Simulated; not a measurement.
# BSn2Sr6, a composed functional: a self-consistent calculation at fixed positions

Program: an electronic-structure code (development build), plane waves with its own PAW datasets. The cell is a known structure type with other elements put in, then strained and with its atoms displaced. It was generated, and needn't be a real material.

## Input

Lengths are in Å, energies in eV and positions fractional. Keys for the starting density, mixing and convergence are left out.

```yaml
crystal:
  lattice:
    - [8.294552, -0.006221, -0.037661]
    - [-4.152663, 7.198478, 0.030307]
    - [-0.017859, 0.006284, 3.925491]
  atoms:
    - { symbol: B, position: [0.944, 0.987219, 0.493859] }
    - { symbol: Sn, position: [0.290946, 0.653996, 0.012768] }
    - { symbol: Sn, position: [0.690786, 0.356108, 0.093591] }
    - { symbol: Sr, position: [0.632161, 0.998612, 0.41809] }
    - { symbol: Sr, position: [0.40403, 0.417005, 0.504959] }
    - { symbol: Sr, position: [0.973601, 0.600777, 0.536575] }
    - { symbol: Sr, position: [0.185492, 0.992458, 0.946151] }
    - { symbol: Sr, position: [0.75285, 0.73635, 0.059063] }
    - { symbol: Sr, position: [0.980146, 0.254173, 0.029909] }
kpoints:
  mp_grid: { grid: [3, 3, 5], shift: [0.0, 0.0, 0.5] }
magnetization:
  spin_polarized: false
scf:
  occupations: { method: fermi_dirac }
  lower_state_search: "off"
hamiltonian:
  pseudopotentials: { kind: paw }
  xc:
    exchange: { pbe: { weight: 1.0, kappa: 0.495, mu: 0.2635 } }
    correlation: lda
basis:
  ecutwfc: 420
```

## Result

- Free energy: -33978.8816 eV per cell, -3775.4313 eV per atom (its zero depends on the PAW datasets)
- Energy extrapolated to zero smearing: -33978.8217 eV per cell
- Valence electrons: 91
- k-points at the start of the run: 23
- Spin: not polarised

Electrons near each atom are the smooth valence density's integral over a sphere (radii in Å: B 1.15, Sn 1.40, Sr 1.40). The spheres may overlap, only waves up to 11 Å⁻¹ are summed, and the values aren't ionic charges.

| Atom | Electrons |
|---|---|
| B 1 | 2.65 |
| Sn 2 | 12.52 |
| Sn 3 | 12.67 |
| Sr 4 | 8.24 |
| Sr 5 | 8.18 |
| Sr 6 | 8.34 |
| Sr 7 | 8.21 |
| Sr 8 | 8.37 |
| Sr 9 | 8.32 |

Long-wave Fourier components of the smooth valence density, as its integral over the cell times exp(-iG·r), in electrons:

| h k l | d, Å | Re | Im |
|---|---|---|---|
| 0 1 0 | 7.195 | -10.4 | 1.95 |
| 1 -1 0 | 7.191 | -5.01 | -0.05 |
| 1 0 0 | 7.181 | 2.41 | 5.18 |
| 1 -2 0 | 4.155 | 8.46 | 3.38 |
| 1 1 0 | 4.150 | 11.8 | 2.29 |
| 2 -1 0 | 4.147 | 6.99 | -3.25 |
| 0 0 1 | 3.925 | 16.6 | -9.37 |
| 0 2 0 | 3.598 | 1.03 | 0.15 |
| 2 -2 0 | 3.595 | -3.62 | -5.56 |
| 2 0 0 | 3.591 | -11.0 | -1.48 |
| 1 -1 -1 | 3.459 | -5.83 | -3.29 |
| 1 0 -1 | 3.454 | -6.97 | -7.21 |
| 0 1 1 | 3.450 | -6.49 | 2.56 |
| 0 1 -1 | 3.441 | -0.03 | -0.84 |

This state isn't known to be the ground state.
